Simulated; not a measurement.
# Ge4Rh4Lu4, PBE: a self-consistent calculation at fixed positions

Program: an electronic-structure code (development build), plane waves with its own PAW datasets. The cell is a slab in vacuum. It was generated, and needn't be a real material.

## Input

Lengths are in Å, energies in eV and positions fractional. Keys for the starting density, mixing and convergence are left out.

```yaml
crystal:
  lattice:
    - [7.617047, 0.0, 0.0]
    - [-0.034183, -4.19534, 0.0]
    - [0.0, 0.0, 23.21553517]
  atoms:
    - { symbol: Ge, position: [0.63033, 0.274972, 0.5142924] }
    - { symbol: Ge, position: [0.129153, 0.755582, 0.49271055] }
    - { symbol: Ge, position: [0.883281, 0.254633, 0.36613414] }
    - { symbol: Ge, position: [0.387167, 0.743056, 0.63386586] }
    - { symbol: Rh, position: [0.581968, 0.275125, 0.61651027] }
    - { symbol: Rh, position: [0.05329, 0.723916, 0.37563532] }
    - { symbol: Rh, position: [0.924064, 0.267181, 0.46933075] }
    - { symbol: Rh, position: [0.430929, 0.794366, 0.51684142] }
    - { symbol: Lu, position: [0.309469, 0.250378, 0.41293376] }
    - { symbol: Lu, position: [0.798836, 0.730439, 0.57099712] }
    - { symbol: Lu, position: [0.21206, 0.254539, 0.56385376] }
    - { symbol: Lu, position: [0.710893, 0.754503, 0.42219951] }
kpoints:
  mp_grid: { grid: [3, 4, 1], shift: [0.5, 0.5, 0.0] }
magnetization:
  spin_polarized: false
scf:
  occupations: { method: gaussian, width: 0.0164 }
  lower_state_search: "off"
hamiltonian:
  pseudopotentials: { kind: paw }
  xc: pbe
efield:
  axis: 3
  dipole_correction: true
basis:
  ecutwfc: 420
```

## Result

- Free energy: -101724.1766 eV per cell, -8477.0147 eV per atom (its zero depends on the PAW datasets)
- Energy extrapolated to zero smearing: -101724.1741 eV per cell
- Valence electrons: 224
- k-points at the start of the run: 6
- Spin: not polarised

Electrons near each atom are the smooth valence density's integral over a sphere (radii in Å: Ge 1.40, Rh 1.40, Lu 1.40). The spheres may overlap, only waves up to 11 Å⁻¹ are summed, and the values aren't ionic charges.

| Atom | Electrons |
|---|---|
| Ge 1 | 13.37 |
| Ge 2 | 13.26 |
| Ge 3 | 13.16 |
| Ge 4 | 12.82 |
| Rh 5 | 16.28 |
| Rh 6 | 16.25 |
| Rh 7 | 16.44 |
| Rh 8 | 16.43 |
| Lu 9 | 22.71 |
| Lu 10 | 22.89 |
| Lu 11 | 22.94 |
| Lu 12 | 22.95 |

Long-wave Fourier components of the smooth valence density, as the integral over the cell of the density times exp(-iG·r), in electrons:

| h k l | d, Å | Re | Im |
|---|---|---|---|
| 0 0 1 | 23.215 | -192 | -5.60 |
| 0 0 2 | 11.608 | 114 | 6.96 |
| 0 0 3 | 7.739 | -26.9 | -2.50 |
| 1 0 0 | 7.617 | -0.86 | 4.03 |
| 1 0 1 | 7.237 | 4.42 | -30.8 |
| 1 0 -1 | 7.237 | -2.47 | 24.0 |
| 1 0 2 | 6.368 | -5.21 | 37.8 |
| 1 0 -2 | 6.368 | 3.30 | -34.3 |
| 0 0 4 | 5.804 | -31.6 | -5.92 |
| 1 0 3 | 5.428 | 2.66 | -20.6 |
| 1 0 -3 | 5.428 | -2.37 | 22.0 |
| 0 0 5 | 4.643 | 47.8 | 14.5 |
| 1 0 4 | 4.616 | 0.36 | -8.30 |
| 1 0 -4 | 4.616 | 2.57 | 1.61 |

This state isn't known to be the ground state.
